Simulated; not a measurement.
# SnH4, PBE0: a self-consistent calculation at fixed positions

Program: an electronic-structure code (development build), plane waves with its own PAW datasets. The system is an isolated atom, molecule or cluster in a periodic box.

## Input

Lengths are in Å, energies in eV and positions fractional. Keys for the starting density, mixing and convergence are left out.

```yaml
crystal:
  lattice:
    - [12.489335, 0.0, 0.0]
    - [0.0, 12.385261, 0.0]
    - [0.0, 0.0, 12.306795]
  atoms:
    - { symbol: Sn, position: [0.503640592, 0.486283831, 0.495987532] }
    - { symbol: H, position: [0.456378335, 0.403701693, 0.593724386] }
    - { symbol: H, position: [0.599662368, 0.424001912, 0.406275614] }
    - { symbol: H, position: [0.400337632, 0.538779925, 0.420490344] }
    - { symbol: H, position: [0.560795291, 0.596298307, 0.558054131] }
kpoints:
  mp_grid: { grid: [1, 1, 1], shift: [0, 0, 0] }
magnetization:
  spin_polarized: false
scf:
  occupations: { method: fermi_dirac }
hamiltonian:
  pseudopotentials: { kind: paw }
  xc: pbe0
basis:
  ecutwfc: 420
```

## Result

- Free energy: -6089.8898 eV per cell, -1217.9780 eV per atom (its zero depends on the PAW datasets)
- Valence electrons: 18
- k-points at the start of the run: 1
- Spin: not polarised

Electrons near each atom are the smooth valence density's integral over a sphere (radii in Å: Sn 1.40, H 0.66). The spheres may overlap, only waves up to 11 Å⁻¹ are summed, and the values aren't ionic charges.

| Atom | Electrons |
|---|---|
| Sn 1 | 12.54 |
| H 2 | 0.67 |
| H 3 | 0.62 |
| H 4 | 0.66 |
| H 5 | 0.66 |

Long-wave Fourier components of the smooth valence density, as its integral over the cell times exp(-iG·r), in electrons:

| h k l | d, Å | Re | Im |
|---|---|---|---|
| 1 0 0 | 12.489 | -16.9 | 0.41 |
| 0 1 0 | 12.385 | -16.8 | -1.35 |
| 0 0 1 | 12.307 | -16.8 | -0.47 |
| 1 1 0 | 8.794 | 15.9 | 0.96 |
| 1 -1 0 | 8.794 | 15.7 | -1.61 |
| 1 0 1 | 8.766 | 15.9 | -0.10 |
| 1 0 -1 | 8.766 | 15.7 | -0.69 |
| 0 1 1 | 8.730 | 15.7 | 1.74 |
| 0 1 -1 | 8.730 | 15.8 | 0.66 |
| 1 1 1 | 7.155 | -14.9 | -1.59 |
| 1 1 -1 | 7.155 | -14.9 | -0.07 |
| 1 -1 1 | 7.155 | -14.9 | 1.47 |
| 1 -1 -1 | 7.155 | -14.8 | 1.45 |
| 2 0 0 | 6.245 | 14.0 | -0.72 |

This state isn't known to be the ground state.
